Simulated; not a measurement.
# ZrO2, a composed functional: a self-consistent calculation at fixed positions

Program: an electronic-structure code (development build), plane waves with its own PAW datasets. The cell is a known structure type with other elements put in, at an estimated volume. It was generated, and needn't be a real material.

## Input

Lengths are in Å, energies in eV and positions fractional. Keys for the starting density, mixing and convergence are left out.

```yaml
crystal:
  lattice:
    - [0.0, 2.409647, 2.409647]
    - [2.409647, 0.0, 2.409647]
    - [2.409647, 2.409647, 0.0]
  atoms:
    - { symbol: Zr, position: [0.0, 0.0, 0.0] }
    - { symbol: O, position: [0.25, 0.25, 0.25] }
    - { symbol: O, position: [0.75, 0.75, 0.75] }
kpoints:
  mp_grid: { grid: [4, 4, 4], shift: [0, 0, 0] }
magnetization:
  spin_polarized: false
scf:
  occupations: { method: fermi_dirac }
hamiltonian:
  pseudopotentials: { kind: paw }
  xc:
    exchange: pbe
    correlation: pbe
    exx: { coeff: 0.185, omega: 0.336 }
basis:
  ecutwfc: 420
```

## Result

The hybrid ran on the mesh above. Its free energy and density were then corrected to a 6×6×6 mesh, by adding the change that a PBE run showed between the two meshes.

- Free energy: -5324.6038 eV per cell, -1774.8679 eV per atom (its zero depends on the PAW datasets)
- Valence electrons: 24
- k-points at the start of the run: 8
- Spin: not polarised

Electrons near each atom are the smooth valence density's integral over a sphere (radii in Å: Zr 1.40, O 0.95). The spheres may overlap, only waves up to 11 Å⁻¹ are summed, and the values aren't ionic charges.

| Atom | Electrons |
|---|---|
| Zr 1 | 10.81 |
| O 2 | 5.98 |
| O 3 | 5.98 |

Long-wave Fourier components of the smooth valence density, as its integral over the cell times exp(-iG·r), in electrons:

| h k l | d, Å | Re | Im |
|---|---|---|---|
| 0 0 1 | 2.782 | 5.41 | 0.00 |
| 0 1 0 | 2.782 | 5.41 | 0.00 |
| 1 0 0 | 2.782 | 5.41 | 0.00 |
| 1 1 1 | 2.782 | 5.41 | 0.00 |
| 0 1 1 | 2.410 | -3.36 | 0.00 |
| 1 0 1 | 2.410 | -3.36 | 0.00 |
| 1 1 0 | 2.410 | -3.36 | 0.00 |
| 0 1 -1 | 1.704 | 6.99 | 0.00 |
| 1 0 -1 | 1.704 | 6.99 | 0.00 |
| 1 1 2 | 1.704 | 6.99 | 0.00 |
| 1 -1 0 | 1.704 | 6.99 | 0.00 |
| 1 2 1 | 1.704 | 6.99 | 0.00 |
| 2 1 1 | 1.704 | 6.99 | 0.00 |
| 0 1 2 | 1.453 | 1.24 | 0.00 |

This state isn't known to be the ground state.
